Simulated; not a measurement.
# Yb2S2, PBE: a self-consistent calculation at fixed positions

Program: an electronic-structure code (development build), plane waves with its own PAW datasets. The cell is a known structure type with other elements put in, at an estimated volume, with no exact symmetry. It was generated, and needn't be a real material.

## Input

Lengths are in Å, energies in eV and positions fractional. Keys for the starting density, mixing and convergence are left out.

```yaml
crystal:
  lattice:
    - [0.067505, 2.942064, 2.766993]
    - [2.868186, 0.002543, 2.831955]
    - [5.592608, 5.870288, 0.148852]
  atoms:
    - { symbol: Yb, position: [0.977423, 0.016545, 0.0065135], spin: 0.64, spin_axis: [-0.98855, 0.05959, 0.13866] }
    - { symbol: S, position: [0.530895, 0.449214, 0.2694025] }
    - { symbol: Yb, position: [0.977423, 0.016545, 0.5065135], spin: 0.64, spin_axis: [-0.11727, -0.88161, -0.45718] }
    - { symbol: S, position: [0.530895, 0.449214, 0.7694025] }
kpoints:
  mp_grid: { grid: [6, 5, 3], shift: [0.0, 0.0, 0.5] }
magnetization:
  noncollinear: true
  spin_orbit: false
scf:
  occupations: { method: gaussian, width: 0.0856 }
hamiltonian:
  pseudopotentials: { kind: paw }
  xc: pbe
basis:
  ecutwfc: 420
```

## Result

The moments were held by a constraint that the input above leaves out: spin_locking {"lock_directions": true}.

- Free energy: -29402.3431 eV per cell, -7350.5858 eV per atom (its zero depends on the PAW datasets)
- Energy extrapolated to zero smearing: -29402.3410 eV per cell
- Valence electrons: 60
- k-points at the start of the run: 46
- Spin: spinor wavefunctions, with every site's spin moment under 0.01 μB

Electrons near each atom are the smooth valence density's integral over a sphere (radii in Å: Yb 1.40, S 1.32). The spheres may overlap, only waves up to 11 Å⁻¹ are summed, and the values aren't ionic charges.

| Atom | Electrons |
|---|---|
| Yb 1 | 22.11 |
| S 2 | 5.45 |
| Yb 3 | 22.11 |
| S 4 | 5.45 |

Long-wave Fourier components of the smooth valence density, as its integral over the cell times exp(-iG·r), in electrons:

| h k l | d, Å | Re | Im |
|---|---|---|---|
| 1 1 2 | 3.325 | 28.6 | -0.78 |
| 0 1 0 | 3.321 | 28.7 | -5.66 |
| 1 0 0 | 3.215 | 28.1 | 6.05 |
| 0 0 2 | 3.205 | 28.3 | -1.33 |
| 1 0 2 | 2.937 | 37.3 | -0.27 |
| 0 1 2 | 2.796 | 35.7 | -5.46 |
| 1 1 0 | 2.760 | 35.8 | 1.76 |
| 1 -1 0 | 2.027 | 25.0 | 5.06 |
| 1 1 4 | 2.023 | 25.6 | -3.61 |
| 1 2 2 | 2.015 | 25.4 | -3.21 |
| 2 1 2 | 2.015 | 25.5 | 1.86 |
| 0 1 -2 | 2.008 | 25.3 | 0.33 |
| 1 0 -2 | 1.917 | 23.4 | 5.11 |
| 2 1 4 | 1.762 | 20.0 | 0.63 |
